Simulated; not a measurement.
# Y2P4NiCu, r2SCAN: a self-consistent calculation at fixed positions

Program: an electronic-structure code (development build), plane waves with its own PAW datasets. The cell is a crystal's, with a point defect. It was generated, and needn't be a real material.

## Input

Lengths are in Å, energies in eV and positions fractional. Keys for the starting density, mixing and convergence are left out.

```yaml
crystal:
  lattice:
    - [3.860399, -0.019838, -0.057755]
    - [-0.019838, 3.765639, -0.038549]
    - [-0.146778, -0.097969, 9.657587]
  atoms:
    - { symbol: "Y", position: [0.270831, 0.25243, 0.236887] }
    - { symbol: "Y", position: [0.76478, 0.745552, 0.762276] }
    - { symbol: P, position: [0.735592, 0.258534, 0.000106] }
    - { symbol: P, position: [0.258378, 0.748437, 0.998549] }
    - { symbol: P, position: [0.766281, 0.747684, 0.343844] }
    - { symbol: P, position: [0.255476, 0.254682, 0.658252] }
    - { symbol: Ni, position: [0.764113, 0.258578, 0.50928] }
    - { symbol: Cu, position: [0.237826, 0.75567, 0.503175] }
kpoints:
  mp_grid: { grid: [5, 5, 2], shift: [0.5, 0.0, 0.5] }
magnetization:
  spin_polarized: false
scf:
  occupations: { method: fermi_dirac, width: 0.1028 }
  lower_state_search: "off"
hamiltonian:
  pseudopotentials: { kind: paw }
  xc: r2scan
basis:
  ecutwfc: 500
```

## Result

- Free energy: -23240.3066 eV per cell, -2905.0383 eV per atom (its zero depends on the PAW datasets)
- Energy extrapolated to zero smearing: -23240.2201 eV per cell
- Valence electrons: 79
- k-points at the start of the run: 25
- Spin: not polarised

Electrons near each atom are the smooth valence density's integral over a sphere (radii in Å: Y 1.40, P 1.39, Ni 1.38, Cu 1.40). The spheres may overlap, only waves up to 11 Å⁻¹ are summed, and the values aren't ionic charges.

| Atom | Electrons |
|---|---|
| Y 1 | 8.88 |
| Y 2 | 8.92 |
| P 3 | 4.39 |
| P 4 | 4.39 |
| P 5 | 4.70 |
| P 6 | 4.76 |
| Ni 7 | 17.79 |
| Cu 8 | 18.83 |

Long-wave Fourier components of the smooth valence density, as its integral over the cell times exp(-iG·r), in electrons:

| h k l | d, Å | Re | Im |
|---|---|---|---|
| 0 0 1 | 9.653 | -30.2 | 1.46 |
| 0 0 2 | 4.826 | 21.3 | -2.54 |
| 1 0 0 | 3.859 | 2.11 | -0.94 |
| 0 1 0 | 3.765 | -0.82 | 0.98 |
| 1 0 -1 | 3.621 | 5.84 | -0.33 |
| 1 0 1 | 3.546 | -11.7 | 2.12 |
| 0 1 -1 | 3.532 | 7.86 | -0.88 |
| 0 1 1 | 3.483 | -7.52 | -1.17 |
| 0 0 3 | 3.218 | -23.6 | 3.32 |
| 1 0 -2 | 3.059 | 6.31 | -1.25 |
| 0 1 -2 | 2.999 | 5.93 | 0.97 |
| 1 0 2 | 2.970 | -1.54 | -0.79 |
| 0 1 2 | 2.939 | -5.82 | 1.12 |
| 1 -1 0 | 2.710 | -17.6 | -2.50 |

This state isn't known to be the ground state.
